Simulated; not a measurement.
# W, r2SCANh: a self-consistent calculation at fixed positions

Program: an electronic-structure code (development build), plane waves with its own PAW datasets. The cell matches entry 1534935 of the Crystallography Open Database, at 0.968 times its volume per atom.

## Input

Lengths are in Å, energies in eV and positions fractional. Keys for the starting density, mixing and convergence are left out.

```yaml
crystal:
  lattice:
    - [0.0, 2.00785182, 2.00785182]
    - [2.00785182, 0.0, 2.00785182]
    - [2.00785182, 2.00785182, 0.0]
  atoms:
    - { symbol: W, position: [0.0, 0.0, 0.0], spin: 1.0 }
kpoints:
  mp_grid: { grid: [5, 5, 5], shift: [0, 0, 0] }
magnetization:
  spin_polarized: true
scf:
  occupations: { method: methfessel_paxton, width: 0.0978 }
hamiltonian:
  pseudopotentials: { kind: paw }
  xc: r2scanh
basis:
  ecutwfc: 500
```

## Result

The hybrid ran on the mesh above. Its free energy and density were then corrected to a 8×8×8 mesh, by adding the change that an r2SCAN run showed between the two meshes.

- Free energy: -10395.0368 eV per cell, -10395.0368 eV per atom (its zero depends on the PAW datasets)
- Valence electrons: 14
- k-points at the start of the run: 10
- Spin: collinear
- Total spin moment of the cell: about 0.0 μB

Electrons near each atom are the smooth valence density's integral over a sphere (radii in Å: W 1.40). The spheres may overlap, only waves up to 11 Å⁻¹ are summed, and the values aren't ionic charges. The spin moments are the program's own, from other spheres that don't overlap.

| Atom | Electrons | Spin moment, μB |
|---|---|---|
| W 1 | 12.61 | 0.05 |

Long-wave Fourier components of the smooth valence density, as its integral over the cell times exp(-iG·r), in electrons:

| h k l | d, Å | Re | Im |
|---|---|---|---|
| 0 0 1 | 2.318 | 5.07 | 0.00 |
| 0 1 0 | 2.318 | 5.07 | 0.00 |
| 1 0 0 | 2.318 | 5.07 | 0.00 |
| 1 1 1 | 2.318 | 5.07 | 0.00 |
| 0 1 1 | 2.008 | 3.85 | 0.00 |
| 1 0 1 | 2.008 | 3.85 | 0.00 |
| 1 1 0 | 2.008 | 3.85 | 0.00 |
| 0 1 -1 | 1.420 | 1.57 | 0.00 |
| 1 0 -1 | 1.420 | 1.57 | 0.00 |
| 1 1 2 | 1.420 | 1.57 | 0.00 |
| 1 -1 0 | 1.420 | 1.57 | 0.00 |
| 1 2 1 | 1.420 | 1.57 | 0.00 |
| 2 1 1 | 1.420 | 1.57 | 0.00 |
| 0 1 2 | 1.211 | 0.61 | 0.00 |

This state isn't known to be the ground state.
